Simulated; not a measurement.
# Br4S4, r2SCAN: a self-consistent calculation at fixed positions

Program: an electronic-structure code (development build), plane waves with its own PAW datasets. The cell is strained, with displaced atoms. It was generated, and needn't be a real material.

## Input

Lengths are in Å, energies in eV and positions fractional. Keys for the starting density, mixing and convergence are left out.

```yaml
crystal:
  lattice:
    - [-13.629879, 0.026548, -0.032483]
    - [0.012994, -3.374097, 2.585494]
    - [-0.000364, 3.350717, 2.555236]
  atoms:
    - { symbol: Br, position: [0.838144, 0.942338, 0.055459] }
    - { symbol: Br, position: [0.160435, 0.049992, 0.935729] }
    - { symbol: Br, position: [0.662577, 0.446542, 0.559308] }
    - { symbol: Br, position: [0.33865, 0.554528, 0.446333] }
    - { symbol: S, position: [0.9525, 0.188681, 0.404408] }
    - { symbol: S, position: [0.045995, 0.406223, 0.185608] }
    - { symbol: S, position: [0.545333, 0.691512, 0.917517] }
    - { symbol: S, position: [0.453253, 0.896197, 0.683163] }
kpoints:
  mp_grid: { grid: [2, 5, 5], shift: [0.0, 0.5, 0.5] }
magnetization:
  spin_polarized: false
scf:
  occupations: { method: fermi_dirac }
  lower_state_search: "off"
hamiltonian:
  pseudopotentials: { kind: paw }
  xc: r2scan
basis:
  ecutwfc: 500
```

## Result

- Free energy: -14795.0138 eV per cell, -1849.3767 eV per atom (its zero depends on the PAW datasets)
- Energy extrapolated to zero smearing: -14795.0138 eV per cell
- Valence electrons: 52
- k-points at the start of the run: 26
- Spin: not polarised

Electrons near each atom are the smooth valence density's integral over a sphere (radii in Å: Br 1.40, S 1.32). The spheres may overlap, only waves up to 11 Å⁻¹ are summed, and the values aren't ionic charges.

| Atom | Electrons |
|---|---|
| Br 1 | 6.10 |
| Br 2 | 6.08 |
| Br 3 | 6.06 |
| Br 4 | 6.12 |
| S 5 | 5.53 |
| S 6 | 5.50 |
| S 7 | 5.48 |
| S 8 | 5.55 |

Long-wave Fourier components of the smooth valence density, as its integral over the cell times exp(-iG·r), in electrons:

| h k l | d, Å | Re | Im |
|---|---|---|---|
| 1 0 0 | 13.630 | 0.05 | 0.07 |
| 2 0 0 | 6.815 | 6.36 | 0.12 |
| 3 0 0 | 4.543 | -0.06 | -0.23 |
| 0 1 0 | 4.102 | -0.06 | 0.41 |
| 0 0 1 | 4.066 | 0.05 | 0.10 |
| 1 -1 0 | 3.935 | 4.96 | 10.1 |
| 1 1 0 | 3.921 | 5.16 | -10.1 |
| 1 0 -1 | 3.898 | 4.70 | 9.76 |
| 1 0 1 | 3.895 | 5.15 | -9.52 |
| 2 -1 0 | 3.524 | 3.03 | 3.70 |
| 2 1 0 | 3.505 | -3.08 | 3.87 |
| 2 0 -1 | 3.494 | -3.02 | -3.77 |
| 2 0 1 | 3.490 | 3.42 | -4.40 |
| 4 0 0 | 3.407 | -3.62 | 0.09 |

This state isn't known to be the ground state.
